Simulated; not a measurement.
# Pd3Ta, a composed functional: a self-consistent calculation at fixed positions

Program: an electronic-structure code (development build), plane waves with its own PAW datasets. The cell matches entry 1523443 of the Crystallography Open Database, at 1.004 times its volume per atom.

## Input

Lengths are in Å, energies in eV and positions fractional. Keys for the starting density, mixing and convergence are left out.

```yaml
crystal:
  lattice:
    - [0.0, 3.885146, 0.0]
    - [3.885146, 0.0, 0.0]
    - [1.942573, 1.942573, -3.99429]
  atoms:
    - { symbol: Pd, position: [0.75, 0.25, 0.5] }
    - { symbol: Pd, position: [0.25, 0.75, 0.5] }
    - { symbol: Ta, position: [0.0, 0.0, 0.0] }
    - { symbol: Pd, position: [0.5, 0.5, 0.0] }
kpoints:
  mp_grid: { grid: [3, 3, 3], shift: [0, 0, 0] }
magnetization:
  spin_polarized: false
scf:
  occupations: { method: fermi_dirac }
hamiltonian:
  pseudopotentials: { kind: paw }
  xc:
    exchange: pbe
    correlation: pbe
    exx: [{ coeff: 0.216, omega: 0.4 }, { coeff: 0.047 }]
basis:
  ecutwfc: 420
```

## Result

The hybrid ran on the mesh above. Its free energy and density were then corrected to a 5×5×5 mesh, by adding the change that a PBE run showed between the two meshes.

- Free energy: -30859.0012 eV per cell, -7714.7503 eV per atom (its zero depends on the PAW datasets)
- Valence electrons: 67
- k-points at the start of the run: 6
- Spin: not polarised

Electrons near each atom are the smooth valence density's integral over a sphere (radii in Å: Pd 1.40, Ta 1.40). The spheres may overlap, only waves up to 11 Å⁻¹ are summed, and the values aren't ionic charges.

| Atom | Electrons |
|---|---|
| Pd 1 | 17.57 |
| Pd 2 | 17.57 |
| Ta 3 | 11.04 |
| Pd 4 | 17.60 |

Long-wave Fourier components of the smooth valence density, as its integral over the cell times exp(-iG·r), in electrons:

| h k l | d, Å | Re | Im |
|---|---|---|---|
| 0 0 1 | 3.994 | -5.51 | 0.00 |
| 0 1 0 | 3.494 | -5.42 | 0.00 |
| 0 1 1 | 3.494 | -5.42 | 0.00 |
| 1 0 0 | 3.494 | -5.42 | 0.00 |
| 1 0 1 | 3.494 | -5.42 | 0.00 |
| 1 1 1 | 2.747 | -5.04 | 0.00 |
| 1 -1 0 | 2.747 | -5.04 | 0.00 |
| 1 1 0 | 2.264 | 30.5 | 0.00 |
| 1 1 2 | 2.264 | 30.5 | 0.00 |
| 1 -1 1 | 2.264 | 30.5 | 0.00 |
| 1 -1 -1 | 2.264 | 30.5 | 0.00 |
| 0 1 2 | 2.196 | -4.39 | 0.00 |
| 0 1 -1 | 2.196 | -4.39 | 0.00 |
| 1 0 2 | 2.196 | -4.39 | 0.00 |

This state isn't known to be the ground state.
